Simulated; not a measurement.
# NaNbO3, HSE06: a self-consistent calculation at fixed positions

Program: an electronic-structure code (development build), plane waves with its own PAW datasets. The cell is strained, with displaced atoms. It was generated, and needn't be a real material.

## Input

Lengths are in Å, energies in eV and positions fractional. Keys for the starting density, mixing and convergence are left out.

```yaml
crystal:
  lattice:
    - [3.851235, -8.3e-05, 0.000417]
    - [-8.3e-05, 3.846447, -0.002439]
    - [0.000417, -0.002439, 3.847646]
  atoms:
    - { symbol: Na, position: [0.993729, 0.013504, 0.007335], spin: 0.0 }
    - { symbol: Nb, position: [0.492519, 0.506747, 0.502187], spin: 1.0 }
    - { symbol: O, position: [0.505054, 0.500998, 0.003964], spin: 0.0 }
    - { symbol: O, position: [0.987958, 0.496349, 0.516073], spin: 0.0 }
    - { symbol: O, position: [0.498058, 0.996337, 0.494957], spin: 0.0 }
kpoints:
  mp_grid: { grid: [3, 3, 3], shift: [0, 0, 0] }
magnetization:
  spin_polarized: true
scf:
  occupations: { method: fermi_dirac, width: 0.1013 }
hamiltonian:
  pseudopotentials: { kind: paw }
  xc: hse06
basis:
  ecutwfc: 420
```

## Result

The hybrid ran on the mesh above. Its free energy and density were then corrected to a 5×5×5 mesh, by adding the change that a PBE run showed between the two meshes.

- Free energy: -7747.4483 eV per cell, -1549.4897 eV per atom (its zero depends on the PAW datasets)
- Valence electrons: 40
- k-points at the start of the run: 14
- Spin: collinear, with every site's spin moment under 0.01 μB

Electrons near each atom are the smooth valence density's integral over a sphere (radii in Å: Na 1.40, Nb 1.40, O 0.95). The spheres may overlap, only waves up to 11 Å⁻¹ are summed, and the values aren't ionic charges.

| Atom | Electrons |
|---|---|
| Na 1 | 8.25 |
| Nb 2 | 12.50 |
| O 3 | 5.88 |
| O 4 | 5.88 |
| O 5 | 5.88 |

Long-wave Fourier components of the smooth valence density, as the integral over the cell of the density times exp(-iG·r), in electrons:

| h k l | d, Å | Re | Im |
|---|---|---|---|
| 1 0 0 | 3.851 | -6.10 | 0.40 |
| 0 0 1 | 3.848 | -6.06 | 0.00 |
| 0 1 0 | 3.846 | -6.10 | -0.23 |
| 1 0 1 | 2.722 | 7.99 | 0.69 |
| 0 1 -1 | 2.722 | 7.95 | 0.05 |
| 1 0 -1 | 2.722 | 8.02 | 0.10 |
| 1 -1 0 | 2.722 | 7.92 | 1.04 |
| 1 1 0 | 2.721 | 8.01 | -1.01 |
| 0 1 1 | 2.719 | 7.92 | -1.61 |
| 1 -1 1 | 2.223 | 11.8 | -0.17 |
| 1 1 -1 | 2.223 | 11.7 | 0.60 |
| 1 1 1 | 2.221 | 11.7 | -0.47 |
| 1 -1 -1 | 2.221 | 11.7 | 0.90 |
| 2 0 0 | 1.926 | 17.3 | 1.07 |

This state isn't known to be the ground state.
